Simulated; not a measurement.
# N4Be4Ca2, a composed functional: a self-consistent calculation at fixed positions

Program: an electronic-structure code (development build), plane waves with its own PAW datasets. The cell is a slab in vacuum. It was generated, and needn't be a real material.

## Input

Lengths are in Å, energies in eV and positions fractional. Keys for the starting density, mixing and convergence are left out.

```yaml
crystal:
  lattice:
    - [5.307126, 0.0, 0.0]
    - [1.665132, 8.80393, 0.0]
    - [0.0, 0.0, 13.932475]
  atoms:
    - { symbol: "N", position: [0.167119, 0.621718, 0.074188] }
    - { symbol: "N", position: [0.659771, 0.355979, 0.105242] }
    - { symbol: "N", position: [0.509434, 0.940501, 0.089159] }
    - { symbol: "N", position: [0.072295, 0.17466, 0.059187] }
    - { symbol: Be, position: [0.855229, 0.302995, 0.019948] }
    - { symbol: Be, position: [0.354067, 0.065106, 0.026247] }
    - { symbol: Be, position: [0.854481, 0.239566, 0.149654] }
    - { symbol: Be, position: [0.390223, 0.484506, 0.155667] }
    - { symbol: Ca, position: [0.000833, 0.880755, 0.132734] }
    - { symbol: Ca, position: [0.672857, 0.647901, 0.055577] }
kpoints:
  mp_grid: { grid: [4, 2, 1], shift: [0.0, 0.0, 0.0] }
magnetization:
  spin_polarized: false
scf:
  occupations: { method: fermi_dirac }
  lower_state_search: "off"
hamiltonian:
  pseudopotentials: { kind: paw }
  xc: { exchange: r2scan, correlation: pbesol }
basis:
  ecutwfc: 500
```

## Result

- Free energy: -5566.9140 eV per cell, -556.6914 eV per atom (its zero depends on the PAW datasets)
- Energy extrapolated to zero smearing: -5566.8909 eV per cell
- Valence electrons: 48
- k-points at the start of the run: 6
- Spin: not polarised

Electrons near each atom are the smooth valence density's integral over a sphere (radii in Å: N 1.02, Be 1.31, Ca 1.40). The spheres may overlap, only waves up to 11 Å⁻¹ are summed, and the values aren't ionic charges.

| Atom | Electrons |
|---|---|
| N 1 | 4.58 |
| N 2 | 5.09 |
| N 3 | 4.73 |
| N 4 | 4.97 |
| Be 5 | 3.21 |
| Be 6 | 2.90 |
| Be 7 | 3.21 |
| Be 8 | 1.80 |
| Ca 9 | 8.34 |
| Ca 10 | 8.35 |

Long-wave Fourier components of the smooth valence density, as its integral over the cell times exp(-iG·r), in electrons:

| h k l | d, Å | Re | Im |
|---|---|---|---|
| 0 0 1 | 13.932 | 38.8 | -23.8 |
| 0 1 0 | 8.804 | 1.00 | 6.36 |
| 0 1 1 | 7.442 | 3.73 | 3.36 |
| 0 1 -1 | 7.442 | -3.64 | 6.64 |
| 0 0 2 | 6.966 | 17.7 | -34.6 |
| 0 1 2 | 5.463 | 3.22 | 0.06 |
| 0 1 -2 | 5.463 | -7.60 | 3.57 |
| 1 0 0 | 5.215 | 3.15 | 4.79 |
| 1 1 0 | 4.904 | 4.76 | -4.85 |
| 1 0 1 | 4.884 | 4.08 | 1.42 |
| 1 0 -1 | 4.884 | -0.57 | 6.56 |
| 0 0 3 | 4.644 | -1.99 | -30.3 |
| 1 1 1 | 4.626 | 2.71 | -10.7 |
| 1 1 -1 | 4.626 | 1.64 | -0.97 |

This state isn't known to be the ground state.
